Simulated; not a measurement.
# S4Mo2, PBE +U: a self-consistent calculation at fixed positions

Program: an electronic-structure code (development build), plane waves with its own PAW datasets. The cell is a known structure type with other elements put in, at an estimated volume. It was generated, and needn't be a real material.

## Input

Lengths are in Å, energies in eV and positions fractional. Keys for the starting density, mixing and convergence are left out.

```yaml
crystal:
  lattice:
    - [1.540614, 2.668421, 0.0]
    - [-1.540614, 2.668421, 0.0]
    - [0.0, 0.0, 12.088761]
  atoms:
    - { symbol: S, position: [0.3333, 0.3334, 0.625] }
    - { symbol: S, position: [0.6666, 0.6667, 0.125] }
    - { symbol: S, position: [0.3333, 0.3334, 0.875] }
    - { symbol: S, position: [0.6667, 0.6667, 0.375] }
    - { symbol: Mo, position: [0.3333, 0.3334, 0.25] }
    - { symbol: Mo, position: [0.6666, 0.6667, 0.75] }
kpoints:
  mp_grid: { grid: [7, 7, 2], shift: [0.0, 0.0, 0.0] }
magnetization:
  spin_polarized: false
scf:
  occupations: { method: fermi_dirac }
hamiltonian:
  pseudopotentials: { kind: paw }
  xc: pbe
  hubbard:
    projectors: all-electron-ortho-atomic
    sites:
      - { species: Mo, l: d, u_eff: 1.85 }
      - { species: S, l: p, u_eff: 0.0 }
    v: [{ species: [Mo, S], l: [d, p], v: 0.89, r_cut: 2.801 }]
basis:
  ecutwfc: 420
```

## Result

- Free energy: -13523.0409 eV per cell, -2253.8401 eV per atom (its zero depends on the PAW datasets)
- Energy extrapolated to zero smearing: -13523.0407 eV per cell
- Valence electrons: 52
- k-points at the start of the run: 50
- Spin: not polarised

Electrons near each atom are the smooth valence density's integral over a sphere (radii in Å: S 1.32, Mo 1.40). The spheres may overlap, only waves up to 11 Å⁻¹ are summed, and the values aren't ionic charges.

| Atom | Electrons |
|---|---|
| S 1 | 5.63 |
| S 2 | 5.63 |
| S 3 | 5.63 |
| S 4 | 5.63 |
| Mo 5 | 13.29 |
| Mo 6 | 13.29 |

Long-wave Fourier components of the smooth valence density, as its integral over the cell times exp(-iG·r), in electrons:

| h k l | d, Å | Re | Im |
|---|---|---|---|
| 0 0 2 | 6.044 | -23.7 | 0.00 |
| 0 0 4 | 3.022 | 5.09 | 0.00 |
| 0 1 0 | 2.668 | -11.0 | 0.00 |
| 1 0 0 | 2.668 | -11.0 | 0.00 |
| 1 1 0 | 2.668 | -11.0 | 0.00 |
| 0 1 1 | 2.606 | -6.50 | 0.00 |
| 0 1 -1 | 2.606 | 6.50 | 0.00 |
| 1 0 1 | 2.606 | -6.50 | 0.00 |
| 1 0 -1 | 2.606 | 6.50 | 0.00 |
| 1 1 1 | 2.606 | 6.50 | 0.00 |
| 1 1 -1 | 2.606 | -6.50 | 0.00 |
| 0 1 2 | 2.441 | 5.99 | 0.00 |
| 0 1 -2 | 2.441 | 5.99 | 0.00 |
| 1 0 2 | 2.441 | 5.99 | 0.00 |

This state isn't known to be the ground state.
